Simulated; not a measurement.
# F5Tl2Rb, r2SCAN: a self-consistent calculation at fixed positions

Program: an electronic-structure code (development build), plane waves with its own PAW datasets. The cell is a crystal's, with a point defect. It was generated, and needn't be a real material.

## Input

Lengths are in Å, energies in eV and positions fractional. Keys for the starting density, mixing and convergence are left out.

```yaml
crystal:
  lattice:
    - [3.034889, 5.80185, -0.025253]
    - [-3.481789, 6.059868, -0.080947]
    - [0.03114, -0.034283, 3.737722]
  atoms:
    - { symbol: F, position: [0.233546, 0.773626, 0.456915] }
    - { symbol: F, position: [0.80312, 0.013735, 0.456861] }
    - { symbol: Tl, position: [0.361778, 0.309982, 0.470002] }
    - { symbol: Tl, position: [0.682033, 0.676082, 0.404164] }
    - { symbol: F, position: [0.582711, 0.375264, 0.006776] }
    - { symbol: F, position: [0.38434, 0.983025, 0.966803] }
    - { symbol: F, position: [0.004071, 0.651541, 0.988588] }
    - { symbol: Rb, position: [0.019236, 0.971728, 0.996553] }
kpoints:
  mp_grid: { grid: [3, 3, 5], shift: [0.0, 0.5, 0.5] }
magnetization:
  spin_polarized: false
scf:
  occupations: { method: cold, width: 0.0701 }
  lower_state_search: "off"
hamiltonian:
  pseudopotentials: { kind: paw }
  xc: r2scan
total_charge: 1
basis:
  ecutwfc: 500
```

## Result

- Free energy: -30244.6543 eV per cell, -3780.5818 eV per atom (its zero depends on the PAW datasets)
- Energy extrapolated to zero smearing: -30244.6522 eV per cell
- Valence electrons: 69
- k-points at the start of the run: 23
- Spin: not polarised

Electrons near each atom are the smooth valence density's integral over a sphere (radii in Å: F 0.96, Tl 1.40, Rb 1.40). The spheres may overlap, only waves up to 11 Å⁻¹ are summed, and the values aren't ionic charges.

| Atom | Electrons |
|---|---|
| F 1 | 6.59 |
| F 2 | 6.61 |
| Tl 3 | 10.76 |
| Tl 4 | 10.82 |
| F 5 | 6.57 |
| F 6 | 6.58 |
| F 7 | 6.58 |
| Rb 8 | 7.74 |

Long-wave Fourier components of the smooth valence density, as its integral over the cell times exp(-iG·r), in electrons:

| h k l | d, Å | Re | Im |
|---|---|---|---|
| 1 1 0 | 5.917 | 3.22 | 9.60 |
| 0 1 0 | 5.893 | 4.14 | 8.37 |
| 1 0 0 | 5.522 | -5.21 | -0.92 |
| 0 0 1 | 3.737 | -3.14 | -7.86 |
| 1 2 0 | 3.494 | 15.9 | -4.14 |
| 2 1 0 | 3.263 | 6.65 | 6.45 |
| 1 -1 0 | 3.251 | 8.11 | -13.2 |
| 0 1 -1 | 3.189 | -1.29 | -3.55 |
| 1 1 -1 | 3.184 | 2.75 | -4.01 |
| 1 1 1 | 3.135 | 2.42 | -4.03 |
| 0 1 1 | 3.124 | 4.78 | 0.12 |
| 1 0 1 | 3.103 | 9.11 | 0.46 |
| 1 0 -1 | 3.087 | 2.12 | -3.01 |
| 2 2 0 | 2.958 | 2.94 | 8.00 |

This state isn't known to be the ground state.
